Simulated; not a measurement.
# Co2Li2F4, r2SCAN: a self-consistent calculation at fixed positions

Program: an electronic-structure code (development build), plane waves with its own PAW datasets. The cell is a known structure type with other elements put in, at an estimated volume. It was generated, and needn't be a real material.

## Input

Lengths are in Å, energies in eV and positions fractional. Keys for the starting density, mixing and convergence are left out.

```yaml
crystal:
  lattice:
    - [3.13991034, 0.0, 0.0]
    - [-3.13990932, 5.43849172, 0.0]
    - [-1.56995466, 0.90641495, 4.95593194]
  atoms:
    - { symbol: Co, position: [0.0, 0.0, 0.0] }
    - { symbol: Co, position: [0.0, 0.5, 0.0] }
    - { symbol: Li, position: [0.5, 0.25, 0.5] }
    - { symbol: Li, position: [0.5, 0.75, 0.5] }
    - { symbol: F, position: [0.25, 0.375, 0.75] }
    - { symbol: F, position: [0.25, 0.875, 0.75] }
    - { symbol: F, position: [0.75, 0.125, 0.25] }
    - { symbol: F, position: [0.75, 0.625, 0.25] }
kpoints:
  mp_grid: { grid: [7, 4, 4], shift: [0.0, 0.5, 0.5] }
magnetization:
  spin_polarized: true
scf:
  occupations: { method: fermi_dirac }
hamiltonian:
  pseudopotentials: { kind: paw }
  xc: r2scan
basis:
  ecutwfc: 500
```

## Result

- Free energy: -13916.1771 eV per cell, -1739.5221 eV per atom (its zero depends on the PAW datasets)
- Energy extrapolated to zero smearing: -13916.1361 eV per cell
- Valence electrons: 68
- k-points at the start of the run: 56
- Spin: collinear
- Total spin moment of the cell: about 4.3 μB

Electrons near each atom are the smooth valence density's integral over a sphere (radii in Å: Co 1.39, Li 1.40, F 0.96). The spheres may overlap, only waves up to 11 Å⁻¹ are summed, and the values aren't ionic charges. The spin moments are the program's own, from other spheres that don't overlap.

| Atom | Electrons | Spin moment, μB |
|---|---|---|
| Co 1 | 16.31 | 1.94 |
| Co 2 | 16.31 | 1.94 |
| Li 3 | 2.86 | 0.00 |
| Li 4 | 2.86 | 0.00 |
| F 5 | 6.75 | 0.04 |
| F 6 | 6.75 | 0.04 |
| F 7 | 6.75 | 0.04 |
| F 8 | 6.75 | 0.04 |

Long-wave Fourier components of the smooth valence density, as its integral over the cell times exp(-iG·r), in electrons:

| h k l | d, Å | Re | Im |
|---|---|---|---|
| 0 0 1 | 4.956 | 25.4 | 0.00 |
| 0 2 0 | 2.675 | 20.4 | 0.00 |
| 1 0 0 | 2.675 | 20.4 | 0.00 |
| 1 -2 -1 | 2.675 | 20.4 | 0.00 |
| 0 2 1 | 2.554 | 6.72 | 0.00 |
| 1 -2 0 | 2.554 | 6.72 | 0.00 |
| 1 0 -1 | 2.554 | 6.72 | 0.00 |
| 0 0 2 | 2.478 | 6.67 | 0.00 |
| 0 2 -1 | 2.195 | 41.7 | 0.00 |
| 1 0 1 | 2.195 | 41.7 | 0.00 |
| 1 -2 -2 | 2.195 | 41.7 | 0.00 |
| 0 2 2 | 2.007 | 16.7 | 0.00 |
| 1 0 -2 | 2.007 | 16.7 | 0.00 |
| 1 -2 1 | 2.007 | 16.7 | 0.00 |

This state isn't known to be the ground state.
